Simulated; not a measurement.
# F4Se4Au6, a composed functional: a self-consistent calculation at fixed positions

Program: an electronic-structure code (development build), plane waves with its own PAW datasets. The cell is a known structure type with other elements put in, at an estimated volume. It was generated, and needn't be a real material.

## Input

Lengths are in Å, energies in eV and positions fractional. Keys for the starting density, mixing and convergence are left out.

```yaml
crystal:
  lattice:
    - [-3.95863, 3.95863, 3.95863]
    - [3.95863, -3.95863, 3.95863]
    - [3.95863, 3.95863, -3.95863]
  atoms:
    - { symbol: F, position: [0.08, 0.08, 0.08] }
    - { symbol: F, position: [0.5, 0.0, 0.42] }
    - { symbol: F, position: [0.42, 0.5, 0.0] }
    - { symbol: F, position: [0.0, 0.42, 0.5] }
    - { symbol: Se, position: [0.576, 0.576, 0.576] }
    - { symbol: Se, position: [0.5, 0.0, 0.924] }
    - { symbol: Se, position: [0.924, 0.5, 0.0] }
    - { symbol: Se, position: [0.0, 0.924, 0.5] }
    - { symbol: Au, position: [0.25, 0.578, 0.328] }
    - { symbol: Au, position: [0.75, 0.922, 0.172] }
    - { symbol: Au, position: [0.328, 0.25, 0.578] }
    - { symbol: Au, position: [0.172, 0.75, 0.922] }
    - { symbol: Au, position: [0.578, 0.328, 0.25] }
    - { symbol: Au, position: [0.922, 0.172, 0.75] }
kpoints:
  mp_grid: { grid: [3, 3, 3], shift: [0.0, 0.0, 0.0] }
magnetization:
  spin_polarized: false
scf:
  occupations: { method: gaussian, width: 0.0715 }
  lower_state_search: "off"
hamiltonian:
  pseudopotentials: { kind: paw }
  xc: { exchange: pbe, correlation: pbe }
basis:
  ecutwfc: 420
```

## Result

- Free energy: -103995.5141 eV per cell, -7428.2510 eV per atom (its zero depends on the PAW datasets)
- Energy extrapolated to zero smearing: -103995.4946 eV per cell
- Valence electrons: 206
- k-points at the start of the run: 4
- Spin: not polarised

Electrons near each atom are the smooth valence density's integral over a sphere (radii in Å: F 0.96, Se 1.40, Au 1.40). The spheres may overlap, only waves up to 11 Å⁻¹ are summed, and the values aren't ionic charges.

| Atom | Electrons |
|---|---|
| F 1 | 6.57 |
| F 2 | 6.57 |
| F 3 | 6.57 |
| F 4 | 6.57 |
| Se 5 | 15.43 |
| Se 6 | 15.43 |
| Se 7 | 15.43 |
| Se 8 | 15.43 |
| Au 9 | 17.87 |
| Au 10 | 17.87 |
| Au 11 | 17.87 |
| Au 12 | 17.87 |
| Au 13 | 17.87 |
| Au 14 | 17.87 |

Long-wave Fourier components of the smooth valence density, as its integral over the cell times exp(-iG·r), in electrons:

| h k l | d, Å | Re | Im |
|---|---|---|---|
| 0 0 1 | 5.598 | 0.00 | -6.84 |
| 0 1 0 | 5.598 | 0.00 | -6.84 |
| 0 1 -1 | 5.598 | 0.00 | 6.84 |
| 1 0 0 | 5.598 | 0.00 | -6.84 |
| 1 0 -1 | 5.598 | 0.00 | -6.84 |
| 1 -1 0 | 5.598 | 0.00 | 6.84 |
| 1 1 -1 | 3.959 | -38.8 | 0.00 |
| 1 -1 1 | 3.959 | -38.8 | 0.00 |
| 1 -1 -1 | 3.959 | -38.8 | 0.00 |
| 2 -1 -1 | 3.232 | -13.1 | 19.5 |
| 0 1 1 | 3.232 | 13.1 | 19.5 |
| 0 1 -2 | 3.232 | 13.1 | 19.5 |
| 0 2 -1 | 3.232 | -13.1 | 19.5 |
| 1 0 1 | 3.232 | 13.1 | 19.5 |

This state isn't known to be the ground state.
